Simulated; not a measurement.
# Ni4Si4Ca2, PBE: a self-consistent calculation at fixed positions

Program: an electronic-structure code (development build), plane waves with its own PAW datasets. The cell is strained, with displaced atoms. It was generated, and needn't be a real material.

## Input

Lengths are in Å, energies in eV and positions fractional. Keys for the starting density, mixing and convergence are left out.

```yaml
crystal:
  lattice:
    - [-1.95108, 1.960404, 4.763703]
    - [3.906261, 0.002566, 0.000632]
    - [1.956212, 5.884822, -4.763076]
  atoms:
    - { symbol: Ni, position: [0.364412, 0.744875, 0.874773] }
    - { symbol: Ni, position: [0.86923, 0.742605, 0.381745] }
    - { symbol: Ni, position: [0.11614, 0.257366, 0.619224] }
    - { symbol: Ni, position: [0.62627, 0.245834, 0.125361] }
    - { symbol: Si, position: [0.052186, 0.375234, 0.31173] }
    - { symbol: Si, position: [0.559344, 0.368071, 0.821899] }
    - { symbol: Si, position: [0.437519, 0.633803, 0.185981] }
    - { symbol: Si, position: [0.948797, 0.637376, 0.685416] }
    - { symbol: Ca, position: [0.008436, 0.002013, 0.004129] }
    - { symbol: Ca, position: [0.493198, 0.995569, 0.500519] }
kpoints:
  mp_grid: { grid: [4, 5, 3], shift: [0.5, 0.5, 0.0] }
magnetization:
  spin_polarized: false
scf:
  occupations: { method: fermi_dirac }
  lower_state_search: "off"
hamiltonian:
  pseudopotentials: { kind: paw }
  xc: pbe
basis:
  ecutwfc: 420
```

## Result

- Free energy: -29542.1259 eV per cell, -2954.2126 eV per atom (its zero depends on the PAW datasets)
- Energy extrapolated to zero smearing: -29542.0285 eV per cell
- Valence electrons: 108
- k-points at the start of the run: 30
- Spin: not polarised

Electrons near each atom are the smooth valence density's integral over a sphere (radii in Å: Ni 1.38, Si 1.40, Ca 1.40). The spheres may overlap, only waves up to 11 Å⁻¹ are summed, and the values aren't ionic charges.

| Atom | Electrons |
|---|---|
| Ni 1 | 18.11 |
| Ni 2 | 18.11 |
| Ni 3 | 18.10 |
| Ni 4 | 18.12 |
| Si 5 | 3.81 |
| Si 6 | 3.73 |
| Si 7 | 3.78 |
| Si 8 | 3.89 |
| Ca 9 | 8.64 |
| Ca 10 | 8.62 |

Long-wave Fourier components of the smooth valence density, as its integral over the cell times exp(-iG·r), in electrons:

| h k l | d, Å | Re | Im |
|---|---|---|---|
| 0 0 1 | 7.254 | -0.80 | -0.23 |
| 1 0 0 | 4.937 | 1.18 | -0.39 |
| 1 0 -1 | 4.764 | -49.1 | -2.38 |
| 1 0 1 | 3.627 | 8.07 | -0.26 |
| 0 0 2 | 3.627 | 10.7 | -0.34 |
| 0 1 0 | 3.615 | 7.03 | 0.21 |
| 1 -1 -1 | 3.614 | 7.89 | -0.11 |
| 0 1 1 | 3.441 | -0.01 | -1.05 |
| 1 -1 0 | 3.438 | -2.11 | 0.51 |
| 1 0 -2 | 3.428 | 0.67 | 0.41 |
| 1 -1 -2 | 3.064 | -0.12 | -1.15 |
| 0 1 -1 | 3.062 | 1.69 | 0.26 |
| 0 1 2 | 2.770 | -38.5 | -0.96 |
| 1 -1 1 | 2.766 | -38.4 | -1.33 |

This state isn't known to be the ground state.
